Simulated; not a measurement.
# Cd2Sb2Ca, a composed functional: a self-consistent calculation at fixed positions

Program: an electronic-structure code (development build), plane waves with its own PAW datasets. The cell is strained, with displaced atoms. It was generated, and needn't be a real material.

## Input

Lengths are in Å, energies in eV and positions fractional. Keys for the starting density, mixing and convergence are left out.

```yaml
crystal:
  lattice:
    - [2.362584, 4.107317, 0.023021]
    - [-2.353222, 4.101911, 0.004462]
    - [0.030328, 0.025929, 7.711484]
  atoms:
    - { symbol: Cd, position: [0.322711, 0.327149, 0.627273] }
    - { symbol: Cd, position: [0.678246, 0.631008, 0.372156] }
    - { symbol: Sb, position: [0.354861, 0.329333, 0.223722] }
    - { symbol: Sb, position: [0.677568, 0.665199, 0.757605] }
    - { symbol: Ca, position: [0.997502, 0.976947, 0.003789] }
kpoints:
  mp_grid: { grid: [3, 3, 1], shift: [0, 0, 0] }
magnetization:
  spin_polarized: false
scf:
  occupations: { method: fermi_dirac }
hamiltonian:
  pseudopotentials: { kind: paw }
  xc: { preset: r2scan0, exx: 0.124 }
basis:
  ecutwfc: 500
```

## Result

The hybrid ran on the mesh above. Its free energy and density were then corrected to a 5×5×3 mesh, by adding the change that an r2SCAN run showed between the two meshes.

- Free energy: -31358.8151 eV per cell, -6271.7630 eV per atom (its zero depends on the PAW datasets)
- Valence electrons: 80
- k-points at the start of the run: 5
- Spin: not polarised

Electrons near each atom are the smooth valence density's integral over a sphere (radii in Å: Cd 1.40, Sb 1.40, Ca 1.40). The spheres may overlap, only waves up to 11 Å⁻¹ are summed, and the values aren't ionic charges.

| Atom | Electrons |
|---|---|
| Cd 1 | 18.66 |
| Cd 2 | 18.65 |
| Sb 3 | 13.22 |
| Sb 4 | 13.21 |
| Ca 5 | 8.33 |

Long-wave Fourier components of the smooth valence density, as its integral over the cell times exp(-iG·r), in electrons:

| h k l | d, Å | Re | Im |
|---|---|---|---|
| 0 0 1 | 7.711 | -14.2 | -0.10 |
| 1 1 0 | 4.104 | -18.9 | 0.10 |
| 1 0 0 | 4.093 | -18.7 | 1.35 |
| 0 1 0 | 4.085 | -22.3 | -1.59 |
| 0 0 2 | 3.856 | -15.2 | -2.79 |
| 1 1 1 | 3.633 | 14.4 | -0.71 |
| 1 0 1 | 3.631 | 16.4 | 0.72 |
| 0 1 -1 | 3.615 | 17.4 | -0.34 |
| 1 1 -1 | 3.613 | 16.1 | 7.57 |
| 0 1 1 | 3.605 | 16.8 | 3.27 |
| 1 0 -1 | 3.600 | 12.0 | -2.28 |
| 1 0 2 | 2.821 | -11.8 | -0.10 |
| 1 1 2 | 2.820 | 39.0 | 3.98 |
| 0 1 -2 | 2.809 | 37.5 | 2.64 |

This state isn't known to be the ground state.
